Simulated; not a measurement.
# B3Re, HSE06: a self-consistent calculation at fixed positions

Program: an electronic-structure code (development build), plane waves with its own PAW datasets. The cell is a known structure type with other elements put in, at an estimated volume. It was generated, and needn't be a real material.

## Input

Lengths are in Å, energies in eV and positions fractional. Keys for the starting density, mixing and convergence are left out.

```yaml
crystal:
  lattice:
    - [0.0, 2.9983748, 0.0]
    - [2.9983748, 0.0, 0.0]
    - [1.4991874, 1.4991874, -3.45583411]
  atoms:
    - { symbol: B, position: [0.5, 0.5, 0.0] }
    - { symbol: B, position: [0.75, 0.25, 0.5] }
    - { symbol: B, position: [0.25, 0.75, 0.5] }
    - { symbol: Re, position: [0.0, 0.0, 0.0], spin: 2.0 }
kpoints:
  mp_grid: { grid: [4, 4, 3], shift: [0, 0, 0] }
magnetization:
  spin_polarized: true
scf:
  occupations: { method: fermi_dirac }
hamiltonian:
  pseudopotentials: { kind: paw }
  xc: hse06
basis:
  ecutwfc: 420
```

## Result

The hybrid ran on the mesh above. Its free energy and density were then corrected to a 6×6×5 mesh, by adding the change that a PBE run showed between the two meshes.

- Free energy: -11334.2666 eV per cell, -2833.5666 eV per atom (its zero depends on the PAW datasets)
- Valence electrons: 24
- k-points at the start of the run: 17
- Spin: collinear, with every site's spin moment under 0.01 μB

Electrons near each atom are the smooth valence density's integral over a sphere (radii in Å: B 1.15, Re 1.40). The spheres may overlap, only waves up to 11 Å⁻¹ are summed, and the values aren't ionic charges.

| Atom | Electrons |
|---|---|
| B 1 | 3.42 |
| B 2 | 3.11 |
| B 3 | 3.11 |
| Re 4 | 14.78 |

Long-wave Fourier components of the smooth valence density, as its integral over the cell times exp(-iG·r), in electrons:

| h k l | d, Å | Re | Im |
|---|---|---|---|
| 0 0 1 | 3.456 | 7.82 | 0.00 |
| 0 1 0 | 2.751 | 6.33 | 0.00 |
| 0 1 1 | 2.751 | 6.33 | 0.00 |
| 1 0 0 | 2.751 | 6.33 | 0.00 |
| 1 0 1 | 2.751 | 6.33 | 0.00 |
| 1 1 1 | 2.120 | 4.50 | 0.00 |
| 1 -1 0 | 2.120 | 4.50 | 0.00 |
| 0 1 2 | 1.827 | 3.33 | 0.00 |
| 0 1 -1 | 1.827 | 3.33 | 0.00 |
| 1 0 2 | 1.827 | 3.33 | 0.00 |
| 1 0 -1 | 1.827 | 3.33 | 0.00 |
| 1 1 0 | 1.807 | 4.49 | 0.00 |
| 1 1 2 | 1.807 | 4.48 | 0.00 |
| 1 -1 1 | 1.807 | 4.49 | 0.00 |

This state isn't known to be the ground state.
